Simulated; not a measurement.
# Cu3AgSi4Sr2, a composed functional +U: a self-consistent calculation at fixed positions

Program: an electronic-structure code (development build), plane waves with its own PAW datasets. The cell is a crystal's, with a point defect. It was generated, and needn't be a real material.

## Input

Lengths are in Å, energies in eV and positions fractional. Keys for the starting density, mixing and convergence are left out.

```yaml
crystal:
  lattice:
    - [-2.281676, 2.242913, 5.017889]
    - [4.284783, -0.095664, -0.07682]
    - [2.090348, 6.326173, -4.929169]
  atoms:
    - { symbol: Cu, position: [0.117569, 0.237097, 0.629276] }
    - { symbol: Cu, position: [0.601188, 0.231228, 0.149214] }
    - { symbol: Ag, position: [0.366828, 0.698925, 0.870289] }
    - { symbol: Cu, position: [0.883212, 0.75796, 0.374378] }
    - { symbol: Si, position: [0.078716, 0.395151, 0.329281] }
    - { symbol: Si, position: [0.568365, 0.352513, 0.835476] }
    - { symbol: Si, position: [0.427256, 0.541074, 0.210205] }
    - { symbol: Si, position: [0.905319, 0.611237, 0.668597] }
    - { symbol: Sr, position: [0.003938, 0.01625, 0.997923] }
    - { symbol: Sr, position: [0.506593, 0.012929, 0.473756] }
kpoints:
  mp_grid: { grid: [4, 5, 3], shift: [0.5, 0.0, 0.5] }
magnetization:
  spin_polarized: false
scf:
  occupations: { method: fermi_dirac }
  lower_state_search: "off"
hamiltonian:
  pseudopotentials: { kind: paw }
  xc: { exchange: r2scan, correlation: pbe }
  hubbard:
    projectors: all-electron-ortho-atomic
    sites: [{ species: Cu, l: d, u_eff: 1.59 }]
basis:
  ecutwfc: 500
```

## Result

- Free energy: -37162.6487 eV per cell, -3716.2649 eV per atom (its zero depends on the PAW datasets)
- Energy extrapolated to zero smearing: -37162.5954 eV per cell
- Valence electrons: 112
- k-points at the start of the run: 30
- Spin: not polarised

Electrons near each atom are the smooth valence density's integral over a sphere (radii in Å: Cu 1.40, Ag 1.40, Si 1.40, Sr 1.40). The spheres may overlap, only waves up to 11 Å⁻¹ are summed, and the values aren't ionic charges.

| Atom | Electrons |
|---|---|
| Cu 1 | 18.66 |
| Cu 2 | 18.73 |
| Ag 3 | 18.32 |
| Cu 4 | 18.73 |
| Si 5 | 3.48 |
| Si 6 | 3.47 |
| Si 7 | 3.61 |
| Si 8 | 3.40 |
| Sr 9 | 8.11 |
| Sr 10 | 8.17 |

Eigenvalues of the Hubbard occupation matrices (for one spin):

- Cu 1 3d: 0.96 0.97 0.97 0.98 0.99
- Cu 2 3d: 0.97 0.97 0.97 0.99 0.99
- Cu 4 3d: 0.96 0.97 0.97 0.98 0.99

Long-wave Fourier components of the smooth valence density, as its integral over the cell times exp(-iG·r), in electrons:

| h k l | d, Å | Re | Im |
|---|---|---|---|
| 0 0 1 | 7.803 | -2.98 | -3.16 |
| 1 0 0 | 5.281 | 0.39 | -1.72 |
| 1 0 -1 | 4.954 | -51.9 | -7.46 |
| 1 -1 -1 | 3.981 | 14.6 | -1.83 |
| 1 0 1 | 3.958 | 6.00 | 2.30 |
| 0 0 2 | 3.902 | 0.38 | 2.25 |
| 0 1 0 | 3.879 | 5.39 | -4.09 |
| 1 -1 0 | 3.854 | 5.40 | 0.17 |
| 0 1 1 | 3.681 | -3.29 | -5.53 |
| 1 0 -2 | 3.570 | 5.71 | -1.75 |
| 1 -1 -2 | 3.301 | 4.20 | 1.21 |
| 0 1 -1 | 3.297 | -2.89 | 3.22 |
| 1 -1 1 | 3.095 | -43.0 | 6.23 |
| 0 1 2 | 2.962 | -42.1 | -0.89 |

This state isn't known to be the ground state.
